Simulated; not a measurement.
# F12Bi2, r2SCAN: a self-consistent calculation at fixed positions

Program: an electronic-structure code (development build), plane waves with its own PAW datasets. The cell is a crystal's, with a point defect. It was generated, and needn't be a real material.

## Input

Lengths are in Å, energies in eV and positions fractional. Keys for the starting density, mixing and convergence are left out.

```yaml
crystal:
  lattice:
    - [5.175623, -0.01059, -0.048916]
    - [2.321371, 4.993622, -0.071658]
    - [0.07989, 2.17962, 8.992455]
  atoms:
    - { symbol: F, position: [0.295999, 0.268001, 0.196028] }
    - { symbol: F, position: [0.681476, 0.759886, 0.773526] }
    - { symbol: F, position: [0.139706, 0.799008, 0.28042] }
    - { symbol: F, position: [0.853792, 0.215167, 0.717875] }
    - { symbol: F, position: [0.684676, 0.777356, 0.127899] }
    - { symbol: F, position: [0.332488, 0.210121, 0.865877] }
    - { symbol: F, position: [0.802943, 0.251722, 0.388402] }
    - { symbol: F, position: [0.224501, 0.731437, 0.630514] }
    - { symbol: Bi, position: [0.742919, 0.016043, 0.234191] }
    - { symbol: Bi, position: [0.265658, 0.95948, 0.788131] }
    - { symbol: F, position: [0.683526, 0.795812, 0.438806] }
    - { symbol: F, position: [0.311429, 0.197688, 0.583527] }
    - { symbol: F, position: [0.740516, 0.238342, 0.072761] }
    - { symbol: F, position: [0.224892, 0.731095, 0.959516] }
kpoints:
  mp_grid: { grid: [4, 4, 2], shift: [0.0, 0.5, 0.0] }
magnetization:
  spin_polarized: false
scf:
  occupations: { method: fermi_dirac }
  lower_state_search: "off"
hamiltonian:
  pseudopotentials: { kind: paw }
  xc: r2scan
basis:
  ecutwfc: 500
```

## Result

- Free energy: -34522.9748 eV per cell, -2465.9268 eV per atom (its zero depends on the PAW datasets)
- Energy extrapolated to zero smearing: -34522.7112 eV per cell
- Valence electrons: 114
- k-points at the start of the run: 16
- Spin: not polarised

Electrons near each atom are the smooth valence density's integral over a sphere (radii in Å: F 0.96, Bi 1.40). The spheres may overlap, only waves up to 11 Å⁻¹ are summed, and the values aren't ionic charges.

| Atom | Electrons |
|---|---|
| F 1 | 6.58 |
| F 2 | 6.66 |
| F 3 | 6.73 |
| F 4 | 6.63 |
| F 5 | 6.74 |
| F 6 | 6.79 |
| F 7 | 6.51 |
| F 8 | 6.52 |
| Bi 9 | 13.80 |
| Bi 10 | 13.47 |
| F 11 | 6.54 |
| F 12 | 6.52 |
| F 13 | 6.90 |
| F 14 | 6.73 |

Long-wave Fourier components of the smooth valence density, as its integral over the cell times exp(-iG·r), in electrons:

| h k l | d, Å | Re | Im |
|---|---|---|---|
| 0 0 1 | 9.014 | 4.99 | 0.31 |
| 0 1 0 | 4.869 | 29.8 | 1.69 |
| 0 1 1 | 4.757 | -1.25 | 0.08 |
| 1 0 0 | 4.675 | -5.01 | -0.08 |
| 0 0 2 | 4.507 | -25.4 | -2.62 |
| 1 1 0 | 4.462 | 1.58 | 1.92 |
| 1 0 -1 | 4.327 | -28.8 | -0.68 |
| 1 1 1 | 4.193 | 24.5 | 1.47 |
| 1 0 1 | 3.994 | 20.1 | -5.59 |
| 0 1 -1 | 3.929 | 3.23 | 0.31 |
| 1 1 -1 | 3.829 | -21.3 | 3.58 |
| 0 1 2 | 3.758 | -22.4 | 2.62 |
| 1 0 -2 | 3.416 | -6.01 | -1.70 |
| 1 1 2 | 3.368 | 7.66 | 1.78 |

This state isn't known to be the ground state.
